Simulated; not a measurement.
# Cu6ZnMo6, a composed functional: a self-consistent calculation at fixed positions

Program: an electronic-structure code (development build), plane waves with its own PAW datasets. The cell is a crystal's, with a point defect. It was generated, and needn't be a real material.

## Input

Lengths are in Å, energies in eV and positions fractional. Keys for the starting density, mixing and convergence are left out.

```yaml
crystal:
  lattice:
    - [4.952077, 0.010476, -0.003241]
    - [-2.466966, 4.242766, 0.012161]
    - [-2.478941, 1.433019, 9.035997]
  atoms:
    - { symbol: Cu, position: [0.014965, 0.009045, 0.001132] }
    - { symbol: Cu, position: [0.564234, 0.8905, 0.76846] }
    - { symbol: Cu, position: [0.091287, 0.924603, 0.763281] }
    - { symbol: Cu, position: [0.090871, 0.432891, 0.771662] }
    - { symbol: Cu, position: [0.919004, 0.579672, 0.232692] }
    - { symbol: Zn, position: [0.920287, 0.089993, 0.236845] }
    - { symbol: Cu, position: [0.404653, 0.098473, 0.219904] }
    - { symbol: Mo, position: [0.163088, 0.828706, 0.487833] }
    - { symbol: Mo, position: [0.85341, 0.161772, 0.503446] }
    - { symbol: Mo, position: [0.369039, 0.645887, 0.047205] }
    - { symbol: Mo, position: [0.613151, 0.335426, 0.957078] }
    - { symbol: Mo, position: [0.477692, 0.547527, 0.360243] }
    - { symbol: Mo, position: [0.545207, 0.45079, 0.636841] }
kpoints:
  mp_grid: { grid: [4, 4, 2], shift: [0.0, 0.0, 0.0] }
magnetization:
  spin_polarized: false
scf:
  occupations: { method: fermi_dirac }
  lower_state_search: "off"
hamiltonian:
  pseudopotentials: { kind: paw }
  xc: { exchange: r2scan, correlation: pbe }
basis:
  ecutwfc: 500
```

## Result

- Free energy: -72906.9983 eV per cell, -5608.2306 eV per atom (its zero depends on the PAW datasets)
- Energy extrapolated to zero smearing: -72906.8241 eV per cell
- Valence electrons: 210
- k-points at the start of the run: 20
- Spin: not polarised

Electrons near each atom are the smooth valence density's integral over a sphere (radii in Å: Cu 1.40, Zn 1.40, Mo 1.40). The spheres may overlap, only waves up to 11 Å⁻¹ are summed, and the values aren't ionic charges.

| Atom | Electrons |
|---|---|
| Cu 1 | 18.83 |
| Cu 2 | 18.88 |
| Cu 3 | 18.90 |
| Cu 4 | 18.91 |
| Cu 5 | 18.95 |
| Zn 6 | 11.80 |
| Cu 7 | 19.00 |
| Mo 8 | 12.46 |
| Mo 9 | 12.44 |
| Mo 10 | 12.32 |
| Mo 11 | 12.38 |
| Mo 12 | 12.65 |
| Mo 13 | 12.58 |

Long-wave Fourier components of the smooth valence density, as its integral over the cell times exp(-iG·r), in electrons:

| h k l | d, Å | Re | Im |
|---|---|---|---|
| 0 0 1 | 9.031 | 13.1 | 5.71 |
| 0 0 2 | 4.515 | -38.7 | 0.06 |
| 1 0 0 | 4.234 | 15.3 | -9.45 |
| 1 -1 -1 | 4.221 | 29.6 | -2.63 |
| 0 1 0 | 4.194 | 15.5 | 2.89 |
| 1 0 -1 | 4.085 | -2.04 | -7.15 |
| 1 -1 0 | 4.069 | 3.72 | -7.80 |
| 0 1 1 | 4.059 | 2.36 | 3.16 |
| 1 0 1 | 3.624 | 12.1 | -1.30 |
| 1 -1 -2 | 3.618 | 28.1 | 5.48 |
| 0 1 -1 | 3.591 | 18.2 | -7.37 |
| 1 0 -2 | 3.359 | -3.22 | 1.58 |
| 0 1 2 | 3.351 | -2.18 | -6.78 |
| 1 -1 1 | 3.348 | -14.3 | -0.82 |

This state isn't known to be the ground state.
